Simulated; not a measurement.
# O4S2Sc4, PBE: a self-consistent calculation at fixed positions

Program: an electronic-structure code (development build), plane waves with its own PAW datasets. The cell is strained, with displaced atoms. It was generated, and needn't be a real material.

## Input

Lengths are in Å, energies in eV and positions fractional. Keys for the starting density, mixing and convergence are left out.

```yaml
crystal:
  lattice:
    - [1.791961, 3.117445, -0.011461]
    - [-1.764275, 3.101461, 0.00142]
    - [-0.045818, -0.020621, 12.71079]
  atoms:
    - { symbol: O, position: [0.315298, 0.334047, 0.070892] }
    - { symbol: O, position: [0.635785, 0.674967, 0.562427] }
    - { symbol: O, position: [0.316595, 0.316228, 0.436233] }
    - { symbol: O, position: [0.672894, 0.659722, 0.939685] }
    - { symbol: S, position: [0.017022, 0.951896, 0.253659] }
    - { symbol: S, position: [0.988415, 0.019318, 0.750764] }
    - { symbol: Sc, position: [0.313935, 0.355522, 0.901349] }
    - { symbol: Sc, position: [0.700316, 0.613417, 0.380104] }
    - { symbol: Sc, position: [0.372304, 0.325509, 0.608717] }
    - { symbol: Sc, position: [0.659898, 0.609651, 0.100758] }
kpoints:
  mp_grid: { grid: [6, 6, 2], shift: [0.5, 0.0, 0.0] }
magnetization:
  spin_polarized: false
scf:
  occupations: { method: fermi_dirac }
  lower_state_search: "off"
hamiltonian:
  pseudopotentials: { kind: paw }
  xc: pbe
basis:
  ecutwfc: 420
```

## Result

- Free energy: -12636.6981 eV per cell, -1263.6698 eV per atom (its zero depends on the PAW datasets)
- Energy extrapolated to zero smearing: -12636.6980 eV per cell
- Valence electrons: 80
- k-points at the start of the run: 36
- Spin: not polarised

Electrons near each atom are the smooth valence density's integral over a sphere (radii in Å: O 0.95, S 1.32, Sc 1.40). The spheres may overlap, only waves up to 11 Å⁻¹ are summed, and the values aren't ionic charges.

| Atom | Electrons |
|---|---|
| O 1 | 5.76 |
| O 2 | 5.70 |
| O 3 | 5.69 |
| O 4 | 5.76 |
| S 5 | 5.47 |
| S 6 | 5.41 |
| Sc 7 | 9.79 |
| Sc 8 | 9.73 |
| Sc 9 | 9.79 |
| Sc 10 | 9.97 |

Long-wave Fourier components of the smooth valence density, as the integral over the cell of the density times exp(-iG·r), in electrons:

| h k l | d, Å | Re | Im |
|---|---|---|---|
| 0 0 1 | 12.710 | 0.96 | -1.07 |
| 0 0 2 | 6.355 | 13.8 | -0.06 |
| 0 0 3 | 4.237 | 3.55 | 0.58 |
| 0 0 4 | 3.178 | -18.1 | -1.78 |
| 1 1 0 | 3.109 | -12.9 | -1.37 |
| 1 0 0 | 3.099 | -15.9 | 0.01 |
| 0 1 0 | 3.075 | -20.2 | -2.19 |
| 1 1 -1 | 3.022 | 8.07 | -0.49 |
| 1 1 1 | 3.018 | -7.97 | -0.51 |
| 1 0 -1 | 3.016 | -5.89 | 0.69 |
| 1 0 1 | 3.005 | 7.62 | -1.93 |
| 0 1 1 | 2.992 | 4.21 | 2.79 |
| 0 1 -1 | 2.986 | -8.56 | -1.56 |
| 1 1 -2 | 2.796 | -13.3 | 1.98 |

This state isn't known to be the ground state.
